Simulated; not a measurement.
# Li2Pt2Ga3Si, r2SCAN: a self-consistent calculation at fixed positions

Program: an electronic-structure code (development build), plane waves with its own PAW datasets. The cell is a crystal's, with a point defect. It was generated, and needn't be a real material.

## Input

Lengths are in Å, energies in eV and positions fractional. Keys for the starting density, mixing and convergence are left out.

```yaml
crystal:
  lattice:
    - [-3.09405, 0.009965, 3.051051]
    - [3.116055, 0.001382, 3.073056]
    - [-0.008583, 6.109732, 0.011347]
  atoms:
    - { symbol: Li, position: [0.049555, 0.066238, 0.968313] }
    - { symbol: Li, position: [0.515892, 0.520532, 0.470671] }
    - { symbol: Pt, position: [0.048246, 0.034338, 0.493053] }
    - { symbol: Pt, position: [0.475488, 0.522955, 0.937811] }
    - { symbol: Ga, position: [0.970318, 0.544103, 0.22688] }
    - { symbol: Ga, position: [0.458503, 0.962512, 0.697344] }
    - { symbol: Si, position: [0.975461, 0.488508, 0.726437] }
    - { symbol: Ga, position: [0.564951, 0.037681, 0.241942] }
kpoints:
  mp_grid: { grid: [4, 4, 3], shift: [0.0, 0.5, 0.5] }
magnetization:
  spin_polarized: false
scf:
  occupations: { method: fermi_dirac, width: 0.0773 }
  lower_state_search: "off"
hamiltonian:
  pseudopotentials: { kind: paw }
  xc: r2scan
basis:
  ecutwfc: 500
```

## Result

- Free energy: -37496.9048 eV per cell, -4687.1131 eV per atom (its zero depends on the PAW datasets)
- Energy extrapolated to zero smearing: -37496.8890 eV per cell
- Valence electrons: 85
- k-points at the start of the run: 24
- Spin: not polarised

Electrons near each atom are the smooth valence density's integral over a sphere (radii in Å: Li 1.40, Pt 1.40, Ga 1.40, Si 1.40). The spheres may overlap, only waves up to 11 Å⁻¹ are summed, and the values aren't ionic charges.

| Atom | Electrons |
|---|---|
| Li 1 | 3.02 |
| Li 2 | 3.08 |
| Pt 3 | 17.30 |
| Pt 4 | 17.12 |
| Ga 5 | 12.04 |
| Ga 6 | 12.54 |
| Si 7 | 3.44 |
| Ga 8 | 12.07 |

Long-wave Fourier components of the smooth valence density, as its integral over the cell times exp(-iG·r), in electrons:

| h k l | d, Å | Re | Im |
|---|---|---|---|
| 0 0 1 | 6.110 | -3.11 | -3.92 |
| 0 1 0 | 4.376 | 8.00 | 1.12 |
| 1 0 0 | 4.345 | -8.11 | -3.07 |
| 0 1 1 | 3.559 | -25.9 | 5.65 |
| 0 1 -1 | 3.557 | -21.3 | -0.03 |
| 1 0 1 | 3.549 | -7.00 | -10.1 |
| 1 0 -1 | 3.533 | -24.2 | 14.9 |
| 1 -1 0 | 3.105 | -2.07 | -0.33 |
| 1 1 0 | 3.062 | -1.73 | -5.42 |
| 0 0 2 | 3.055 | -3.88 | 0.63 |
| 1 -1 1 | 2.771 | -3.10 | 13.9 |
| 1 -1 -1 | 2.765 | 3.51 | -7.15 |
| 1 1 1 | 2.741 | 11.1 | 16.9 |
| 1 1 -1 | 2.733 | -8.82 | -4.87 |

This state isn't known to be the ground state.
